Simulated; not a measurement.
# B4Ir4Eu2, PBE +U: a self-consistent calculation at fixed positions

Program: an electronic-structure code (development build), plane waves with its own PAW datasets. The cell is strained, with displaced atoms. It was generated, and needn't be a real material.

## Input

Lengths are in Å, energies in eV and positions fractional. Keys for the starting density, mixing and convergence are left out.

```yaml
crystal:
  lattice:
    - [-0.058022, 4.89964, 3.038527]
    - [0.067768, -4.921709, 3.072812]
    - [5.232663, -0.060807, -3.047023]
  atoms:
    - { symbol: B, position: [0.688033, 0.796852, 0.253574] }
    - { symbol: B, position: [0.060163, 0.453426, 0.262283] }
    - { symbol: B, position: [0.290624, 0.200055, 0.739247] }
    - { symbol: B, position: [0.944967, 0.539576, 0.745661] }
    - { symbol: Ir, position: [0.730689, 0.496602, 0.988128], spin: 1.0 }
    - { symbol: Ir, position: [0.999152, 0.758097, 0.510747], spin: 1.0 }
    - { symbol: Ir, position: [0.257715, 0.510462, 0.007535], spin: 1.0 }
    - { symbol: Ir, position: [0.992711, 0.251659, 0.494051], spin: 1.0 }
    - { symbol: Eu, position: [0.375375, 0.117957, 0.256412], spin: 7.0 }
    - { symbol: Eu, position: [0.630406, 0.88794, 0.762285], spin: 7.0 }
kpoints:
  mp_grid: { grid: [4, 4, 4], shift: [0.0, 0.0, 0.5] }
magnetization:
  spin_polarized: true
scf:
  occupations: { method: fermi_dirac, width: 0.0277 }
hamiltonian:
  pseudopotentials: { kind: paw }
  xc: pbe
  hubbard:
    projectors: atomic
    sites:
      - { species: Eu, l: f, u_eff: 6.59 }
      - { species: Ir, l: d, u_eff: 3.03 }
basis:
  ecutwfc: 420
```

## Result

- Free energy: -65897.1569 eV per cell, -6589.7157 eV per atom (its zero depends on the PAW datasets)
- Energy extrapolated to zero smearing: -65897.1549 eV per cell
- Valence electrons: 114
- k-points at the start of the run: 32
- Spin: collinear
- Total spin moment of the cell: about 14.1 μB

Electrons near each atom are the smooth valence density's integral over a sphere (radii in Å: B 1.15, Ir 1.40, Eu 1.40). The spheres may overlap, only waves up to 11 Å⁻¹ are summed, and the values aren't ionic charges. The spin moments are the program's own, from other spheres that don't overlap.

| Atom | Electrons | Spin moment, μB |
|---|---|---|
| B 1 | 3.06 | -0.01 |
| B 2 | 2.94 | -0.01 |
| B 3 | 3.09 | -0.01 |
| B 4 | 3.05 | -0.01 |
| Ir 5 | 16.31 | -0.01 |
| Ir 6 | 16.35 | -0.01 |
| Ir 7 | 16.41 | -0.01 |
| Ir 8 | 16.44 | -0.01 |
| Eu 9 | 14.87 | 6.88 |
| Eu 10 | 14.88 | 6.88 |

Long-wave Fourier components of the smooth valence density, as its integral over the cell times exp(-iG·r), in electrons:

| h k l | d, Å | Re | Im |
|---|---|---|---|
| 0 0 1 | 5.236 | 0.07 | 0.79 |
| 1 -1 0 | 4.909 | -0.10 | 0.38 |
| 0 1 0 | 4.692 | -9.74 | 0.15 |
| 1 0 -1 | 4.658 | -11.9 | -0.53 |
| 0 1 -1 | 4.630 | -11.3 | 1.78 |
| 1 0 0 | 4.617 | 9.11 | 0.79 |
| 1 -1 -1 | 3.630 | 16.6 | 1.17 |
| 1 -1 1 | 3.535 | -14.5 | 1.55 |
| 1 1 -1 | 3.056 | 2.89 | 0.04 |
| 0 1 1 | 2.922 | -31.3 | 1.27 |
| 1 0 -2 | 2.909 | 32.3 | 2.38 |
| 1 0 1 | 2.878 | -34.3 | 1.00 |
| 0 1 -2 | 2.877 | -32.6 | -0.22 |
| 1 -2 0 | 2.807 | -3.65 | -1.41 |

This state isn't known to be the ground state.
